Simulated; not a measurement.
# Nb2N2Br2, a composed functional: a self-consistent calculation at fixed positions

Program: an electronic-structure code (development build), plane waves with its own PAW datasets. The cell is a known structure type with other elements put in, then strained and with its atoms displaced. It was generated, and needn't be a real material.

## Input

Lengths are in Å, energies in eV and positions fractional. Keys for the starting density, mixing and convergence are left out.

```yaml
crystal:
  lattice:
    - [4.044993, -0.008254, -0.003766]
    - [-0.007039, 3.442987, 0.004494]
    - [-0.007991, 0.01118, 8.58705]
  atoms:
    - { symbol: Nb, position: [0.975438, 0.507153, 0.084048] }
    - { symbol: Nb, position: [0.50131, 0.019982, 0.923016] }
    - { symbol: "N", position: [0.006667, 0.99221, 0.95548] }
    - { symbol: "N", position: [0.488534, 0.496387, 0.049245] }
    - { symbol: Br, position: [0.001907, 0.999532, 0.330219] }
    - { symbol: Br, position: [0.496264, 0.496561, 0.662568] }
kpoints:
  mp_grid: { grid: [5, 5, 2], shift: [0.0, 0.0, 0.5] }
magnetization:
  spin_polarized: false
scf:
  occupations: { method: fermi_dirac, width: 0.0164 }
  lower_state_search: "off"
hamiltonian:
  pseudopotentials: { kind: paw }
  xc: { exchange: r2scan, correlation: pbesol }
basis:
  ecutwfc: 500
```

## Result

- Free energy: -15517.9870 eV per cell, -2586.3312 eV per atom (its zero depends on the PAW datasets)
- Energy extrapolated to zero smearing: -15517.9852 eV per cell
- Valence electrons: 50
- k-points at the start of the run: 25
- Spin: not polarised

Electrons near each atom are the smooth valence density's integral over a sphere (radii in Å: Nb 1.40, N 1.02, Br 1.40). The spheres may overlap, only waves up to 11 Å⁻¹ are summed, and the values aren't ionic charges.

| Atom | Electrons |
|---|---|
| Nb 1 | 11.78 |
| Nb 2 | 11.78 |
| N 3 | 5.21 |
| N 4 | 5.23 |
| Br 5 | 6.14 |
| Br 6 | 6.11 |

Long-wave Fourier components of the smooth valence density, as its integral over the cell times exp(-iG·r), in electrons:

| h k l | d, Å | Re | Im |
|---|---|---|---|
| 0 0 1 | 8.587 | 23.3 | -0.72 |
| 0 0 2 | 4.293 | 12.1 | -0.89 |
| 1 0 0 | 4.045 | -0.10 | 0.80 |
| 1 0 -1 | 3.662 | -0.65 | 12.8 |
| 1 0 1 | 3.657 | 0.52 | -11.2 |
| 0 1 0 | 3.443 | -0.05 | -0.59 |
| 0 1 1 | 3.199 | 0.84 | 2.97 |
| 0 1 -1 | 3.193 | -0.31 | -3.76 |
| 1 0 -2 | 2.947 | -1.38 | 2.81 |
| 1 0 2 | 2.941 | 0.09 | -2.22 |
| 0 0 3 | 2.862 | 10.5 | 0.11 |
| 0 1 2 | 2.689 | 1.01 | 17.2 |
| 0 1 -2 | 2.683 | -0.32 | -17.6 |
| 1 -1 0 | 2.627 | -0.79 | -1.98 |

This state isn't known to be the ground state.
